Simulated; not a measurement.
# BaTi2C2O8, BLYP: a self-consistent calculation at fixed positions

Program: an electronic-structure code (development build), plane waves with its own PAW datasets. The cell is a known structure type with other elements put in, at an estimated volume. It was generated, and needn't be a real material.

## Input

Lengths are in Å, energies in eV and positions fractional. Keys for the starting density, mixing and convergence are left out.

```yaml
crystal:
  lattice:
    - [4.73753585, 0.0, 0.0]
    - [-2.36876792, 4.10282695, 0.0]
    - [-2.36876792, 1.36760597, 7.55067943]
  atoms:
    - { symbol: Ba, position: [0.0, 0.0, 0.0] }
    - { symbol: Ti, position: [0.17021, 0.82979, 0.51063] }
    - { symbol: Ti, position: [0.82979, 0.17021, 0.48937] }
    - { symbol: C, position: [0.57459, 0.42541, 0.72387] }
    - { symbol: C, position: [0.42541, 0.57459, 0.27613] }
    - { symbol: O, position: [0.63963, 0.36037, 0.91899] }
    - { symbol: O, position: [0.36037, 0.63963, 0.08101] }
    - { symbol: O, position: [0.56509, 0.15041, 0.65877] }
    - { symbol: O, position: [0.84959, 0.75591, 0.65877] }
    - { symbol: O, position: [0.24409, 0.43491, 0.65877] }
    - { symbol: O, position: [0.43491, 0.84959, 0.34123] }
    - { symbol: O, position: [0.15041, 0.24409, 0.34123] }
    - { symbol: O, position: [0.75591, 0.56509, 0.34123] }
kpoints:
  mp_grid: { grid: [5, 5, 3], shift: [0.5, 0.5, 0.0] }
magnetization:
  spin_polarized: false
scf:
  occupations: { method: fermi_dirac }
  lower_state_search: "off"
hamiltonian:
  pseudopotentials: { kind: paw }
  xc: blyp
basis:
  ecutwfc: 420
```

## Result

- Free energy: -16044.6145 eV per cell, -1234.2011 eV per atom (its zero depends on the PAW datasets)
- Energy extrapolated to zero smearing: -16044.5340 eV per cell
- Valence electrons: 90
- k-points at the start of the run: 38
- Spin: not polarised

Electrons near each atom are the smooth valence density's integral over a sphere (radii in Å: Ba 1.40, Ti 1.40, C 1.06, O 0.95). The spheres may overlap, only waves up to 11 Å⁻¹ are summed, and the values aren't ionic charges.

| Atom | Electrons |
|---|---|
| Ba 1 | 7.35 |
| Ti 2 | 11.58 |
| Ti 3 | 11.58 |
| C 4 | 4.46 |
| C 5 | 4.46 |
| O 6 | 5.72 |
| O 7 | 5.72 |
| O 8 | 5.80 |
| O 9 | 5.80 |
| O 10 | 5.80 |
| O 11 | 5.80 |
| O 12 | 5.80 |
| O 13 | 5.80 |

Long-wave Fourier components of the smooth valence density, as its integral over the cell times exp(-iG·r), in electrons:

| h k l | d, Å | Re | Im |
|---|---|---|---|
| 0 0 1 | 7.551 | -23.0 | 0.00 |
| 0 1 0 | 4.037 | -0.59 | 0.00 |
| 1 0 0 | 4.037 | -0.59 | 0.00 |
| 1 -1 -1 | 4.037 | -0.59 | 0.00 |
| 1 0 -1 | 3.857 | 0.26 | 0.00 |
| 1 -1 0 | 3.857 | 0.27 | 0.00 |
| 0 1 1 | 3.857 | 0.26 | 0.00 |
| 0 0 2 | 3.775 | 10.1 | 0.00 |
| 0 1 -1 | 3.322 | -12.9 | 0.00 |
| 1 0 1 | 3.322 | -12.9 | 0.00 |
| 1 -1 -2 | 3.322 | -12.9 | 0.00 |
| 1 0 -2 | 3.041 | 17.2 | 0.00 |
| 1 -1 1 | 3.041 | 17.2 | 0.00 |
| 0 1 2 | 3.041 | 17.2 | 0.00 |

This state isn't known to be the ground state.
